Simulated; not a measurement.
# Y4Mn4O12, PBE +U: a self-consistent calculation at fixed positions

Program: an electronic-structure code (development build), plane waves with its own PAW datasets. The cell matches entry 2300162 of the Crystallography Open Database, at 0.992 times its volume per atom.

## Input

Lengths are in Å, energies in eV and positions fractional. Keys for the starting density, mixing and convergence are left out.

```yaml
crystal:
  lattice:
    - [3.62037103, 0.0, 0.0]
    - [-3.620381, 6.2706716, 0.0]
    - [0.0, 0.0, 11.32304048]
  atoms:
    - { symbol: "Y", position: [0.0, 0.0, 0.0], spin: 0.0 }
    - { symbol: "Y", position: [0.0, 0.5, 0.0], spin: 0.0 }
    - { symbol: "Y", position: [0.0, 0.0, 0.5], spin: 0.0 }
    - { symbol: "Y", position: [0.0, 0.5, 0.5], spin: 0.0 }
    - { symbol: Mn, position: [0.33333, 0.333335, 0.25], spin: 4.5 }
    - { symbol: Mn, position: [0.33333, 0.833335, 0.25], spin: -4.5 }
    - { symbol: Mn, position: [0.66666, 0.166665, 0.75], spin: 4.5 }
    - { symbol: Mn, position: [0.66666, 0.666665, 0.75], spin: -4.5 }
    - { symbol: O, position: [0.0, 0.0, 0.25], spin: 0.0 }
    - { symbol: O, position: [0.0, 0.5, 0.25], spin: 0.0 }
    - { symbol: O, position: [0.0, 0.0, 0.75], spin: 0.0 }
    - { symbol: O, position: [0.0, 0.5, 0.75], spin: 0.0 }
    - { symbol: O, position: [0.33333, 0.333335, 0.08707], spin: 0.0 }
    - { symbol: O, position: [0.33333, 0.833335, 0.08707], spin: 0.0 }
    - { symbol: O, position: [0.66666, 0.166665, 0.58707], spin: 0.0 }
    - { symbol: O, position: [0.66666, 0.666665, 0.58707], spin: 0.0 }
    - { symbol: O, position: [0.33333, 0.333335, 0.41293], spin: 0.0 }
    - { symbol: O, position: [0.33333, 0.833335, 0.41293], spin: 0.0 }
    - { symbol: O, position: [0.66667, 0.16667, 0.91293], spin: 0.0 }
    - { symbol: O, position: [0.66667, 0.66667, 0.91293], spin: 0.0 }
kpoints:
  mp_grid: { grid: [6, 3, 2], shift: [0.0, 0.5, 0.5] }
magnetization:
  spin_polarized: true
scf:
  occupations: { method: fermi_dirac }
hamiltonian:
  pseudopotentials: { kind: paw }
  xc: pbe
  hubbard:
    projectors: all-electron-ortho-atomic
    sites: [{ species: Mn, l: d, u: 4.14, j: 1.0 }]
basis:
  ecutwfc: 420
```

## Result

- Free energy: -37817.3881 eV per cell, -1890.8694 eV per atom (its zero depends on the PAW datasets)
- Energy extrapolated to zero smearing: -37817.3875 eV per cell
- Valence electrons: 176
- k-points at the start of the run: 8
- Spin: collinear
- Total spin moment of the cell: about 0.0 μB

Electrons near each atom are the smooth valence density's integral over a sphere (radii in Å: Y 1.40, Mn 1.40, O 0.95). The spheres may overlap, only waves up to 11 Å⁻¹ are summed, and the values aren't ionic charges. The spin moments are the program's own, from other spheres that don't overlap.

| Atom | Electrons | Spin moment, μB |
|---|---|---|
| Y 1 | 8.95 | 0.00 |
| Y 2 | 8.95 | 0.00 |
| Y 3 | 8.95 | 0.00 |
| Y 4 | 8.95 | 0.00 |
| Mn 5 | 14.96 | 3.13 |
| Mn 6 | 14.96 | -3.13 |
| Mn 7 | 14.96 | 3.13 |
| Mn 8 | 14.96 | -3.13 |
| O 9 | 5.64 | -0.01 |
| O 10 | 5.64 | 0.01 |
| O 11 | 5.64 | 0.01 |
| O 12 | 5.64 | -0.01 |
| O 13 | 5.78 | 0.02 |
| O 14 | 5.78 | -0.02 |
| O 15 | 5.78 | 0.02 |
| O 16 | 5.78 | -0.02 |
| O 17 | 5.78 | 0.02 |
| O 18 | 5.78 | -0.02 |
| O 19 | 5.78 | 0.02 |
| O 20 | 5.78 | -0.02 |

Long-wave Fourier components of the smooth valence density, as its integral over the cell times exp(-iG·r), in electrons:

| h k l | d, Å | Re | Im |
|---|---|---|---|
| 0 0 2 | 5.662 | -20.3 | 0.00 |
| 0 2 0 | 3.135 | 1.13 | 0.00 |
| 1 0 0 | 3.135 | 1.13 | 0.00 |
| 1 -2 0 | 3.135 | 1.13 | 0.00 |
| 0 2 1 | 3.022 | 52.2 | 0.00 |
| 0 2 -1 | 3.022 | -52.2 | 0.00 |
| 1 0 1 | 3.022 | -52.2 | 0.00 |
| 1 0 -1 | 3.022 | 52.2 | 0.00 |
| 1 -2 1 | 3.022 | 52.2 | 0.00 |
| 1 -2 -1 | 3.022 | -52.2 | 0.00 |
| 0 0 4 | 2.831 | 56.3 | 0.00 |
| 0 2 2 | 2.743 | 13.4 | 0.00 |
| 0 2 -2 | 2.743 | 13.4 | 0.00 |
| 1 0 2 | 2.743 | 13.4 | 0.00 |

This state isn't known to be the ground state.
